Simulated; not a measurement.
# Lu3SiGa2K3, a composed functional: a self-consistent calculation at fixed positions

Program: an electronic-structure code (development build), plane waves with its own PAW datasets. The cell is a known structure type with other elements put in, then strained and with its atoms displaced. It was generated, and needn't be a real material.

## Input

Lengths are in Å, energies in eV and positions fractional. Keys for the starting density, mixing and convergence are left out.

```yaml
crystal:
  lattice:
    - [3.903248, 6.309375, 0.098308]
    - [-3.920706, 6.319454, 0.172283]
    - [-0.045144, 0.095339, 4.526772]
  atoms:
    - { symbol: Lu, position: [0.559665, 0.438744, 0.480265] }
    - { symbol: Lu, position: [0.426632, 0.989439, 0.520648] }
    - { symbol: Lu, position: [0.001606, 0.565505, 0.528009] }
    - { symbol: Si, position: [0.011764, 0.000346, 0.521078] }
    - { symbol: Ga, position: [0.331232, 0.337237, 0.000425] }
    - { symbol: Ga, position: [0.66476, 0.66942, 0.996845] }
    - { symbol: K, position: [0.24505, 0.743448, 0.998771] }
    - { symbol: K, position: [0.757783, 0.983913, 0.992647] }
    - { symbol: K, position: [0.009557, 0.254835, 0.018642] }
kpoints:
  mp_grid: { grid: [2, 2, 2], shift: [0, 0, 0] }
magnetization:
  spin_polarized: false
scf:
  occupations: { method: fermi_dirac, width: 0.0165 }
hamiltonian:
  pseudopotentials: { kind: paw }
  xc:
    exchange: pbe
    correlation: pbe
    exx: { coeff: 0.272, omega: 0.115 }
basis:
  ecutwfc: 420
```

## Result

The hybrid ran on the mesh above. Its free energy and density were then corrected to a 3×3×4 mesh, by adding the change that a PBE run showed between the two meshes.

- Free energy: -57011.2394 eV per cell, -6334.5822 eV per atom (its zero depends on the PAW datasets)
- Valence electrons: 132
- k-points at the start of the run: 8
- Spin: not polarised

Electrons near each atom are the smooth valence density's integral over a sphere (radii in Å: Lu 1.40, Si 1.40, Ga 1.40, K 1.40). The spheres may overlap, only waves up to 11 Å⁻¹ are summed, and the values aren't ionic charges.

| Atom | Electrons |
|---|---|
| Lu 1 | 22.67 |
| Lu 2 | 22.70 |
| Lu 3 | 22.69 |
| Si 4 | 3.22 |
| Ga 5 | 12.04 |
| Ga 6 | 12.07 |
| K 7 | 8.09 |
| K 8 | 8.08 |
| K 9 | 8.10 |

Long-wave Fourier components of the smooth valence density, as its integral over the cell times exp(-iG·r), in electrons:

| h k l | d, Å | Re | Im |
|---|---|---|---|
| 0 1 0 | 6.655 | -20.8 | 3.10 |
| 1 0 0 | 6.643 | -19.1 | -2.89 |
| 1 1 0 | 6.310 | -19.6 | -1.49 |
| 0 0 1 | 4.523 | -21.3 | 3.82 |
| 1 -1 0 | 3.911 | -3.92 | -15.8 |
| 0 1 1 | 3.810 | 5.91 | 1.29 |
| 1 1 1 | 3.752 | 6.85 | -4.95 |
| 1 0 1 | 3.749 | 11.7 | 4.16 |
| 1 0 -1 | 3.728 | 8.57 | -1.47 |
| 1 2 0 | 3.708 | -5.57 | -20.5 |
| 2 1 0 | 3.702 | -8.43 | 18.8 |
| 0 1 -1 | 3.675 | 12.5 | -2.77 |
| 1 1 -1 | 3.604 | 8.51 | 9.53 |
| 0 2 0 | 3.328 | 29.7 | 3.07 |

This state isn't known to be the ground state.
